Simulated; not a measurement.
# HoTlO2Bi2F2Ce2, r2SCAN: a self-consistent calculation at fixed positions

Program: an electronic-structure code (development build), plane waves with its own PAW datasets. The cell is a stack of two films. It was generated, and needn't be a real material.

## Input

Lengths are in Å, energies in eV and positions fractional. Keys for the starting density, mixing and convergence are left out.

```yaml
crystal:
  lattice:
    - [3.71778, 0.002738, 0.012635]
    - [0.002738, 3.767192, -0.028052]
    - [0.061081, -0.135607, 18.288383]
  atoms:
    - { symbol: Ho, position: [0.112756, 0.693214, 0.142741] }
    - { symbol: Tl, position: [0.565983, 0.224333, 0.041471] }
    - { symbol: O, position: [0.794553, 0.876133, 0.39606] }
    - { symbol: O, position: [0.248345, 0.37302, 0.395541] }
    - { symbol: Bi, position: [0.75591, 0.370621, 0.323833] }
    - { symbol: Bi, position: [0.214838, 0.862652, 0.47398] }
    - { symbol: F, position: [0.72536, 0.821107, 0.789257] }
    - { symbol: F, position: [0.224853, 0.342922, 0.785895] }
    - { symbol: Ce, position: [0.723862, 0.335579, 0.855915] }
    - { symbol: Ce, position: [0.244045, 0.847951, 0.705477] }
kpoints:
  mp_grid: { grid: [5, 5, 1], shift: [0.5, 0.0, 0.0] }
magnetization:
  spin_polarized: false
scf:
  occupations: { method: fermi_dirac }
  lower_state_search: standard
hamiltonian:
  pseudopotentials: { kind: paw }
  xc: r2scan
basis:
  ecutwfc: 500
```

## Result

- Free energy: -63544.1008 eV per cell, -6354.4101 eV per atom (its zero depends on the PAW datasets)
- Energy extrapolated to zero smearing: -63543.6416 eV per cell
- Valence electrons: 114
- k-points at the start of the run: 13
- Spin: not polarised

Electrons near each atom are the smooth valence density's integral over a sphere (radii in Å: Ho 1.40, Tl 1.40, O 0.95, Bi 1.40, F 0.96, Ce 1.40). The spheres may overlap, only waves up to 11 Å⁻¹ are summed, and the values aren't ionic charges.

| Atom | Electrons |
|---|---|
| Ho 1 | 18.85 |
| Tl 2 | 11.34 |
| O 3 | 5.70 |
| O 4 | 5.67 |
| Bi 5 | 12.70 |
| Bi 6 | 12.69 |
| F 7 | 6.85 |
| F 8 | 6.85 |
| Ce 9 | 9.47 |
| Ce 10 | 9.36 |

Long-wave Fourier components of the smooth valence density, as its integral over the cell times exp(-iG·r), in electrons:

| h k l | d, Å | Re | Im |
|---|---|---|---|
| 0 0 1 | 18.287 | 1.94 | -8.39 |
| 0 0 2 | 9.143 | -9.61 | 12.3 |
| 0 0 3 | 6.096 | -13.1 | -41.9 |
| 0 0 4 | 4.572 | -9.92 | -6.43 |
| 0 1 0 | 3.767 | -4.62 | 6.23 |
| 1 0 0 | 3.718 | 6.91 | -6.47 |
| 0 1 -1 | 3.700 | -11.2 | -16.1 |
| 0 1 1 | 3.679 | -5.07 | 1.39 |
| 0 0 5 | 3.657 | -1.20 | 7.29 |
| 1 0 1 | 3.648 | -3.24 | -1.73 |
| 1 0 -1 | 3.638 | -5.09 | 16.3 |
| 0 1 -2 | 3.501 | -9.24 | 0.84 |
| 0 1 2 | 3.465 | 29.4 | -5.63 |
| 1 0 2 | 3.452 | -27.0 | -11.4 |

This state isn't known to be the ground state.
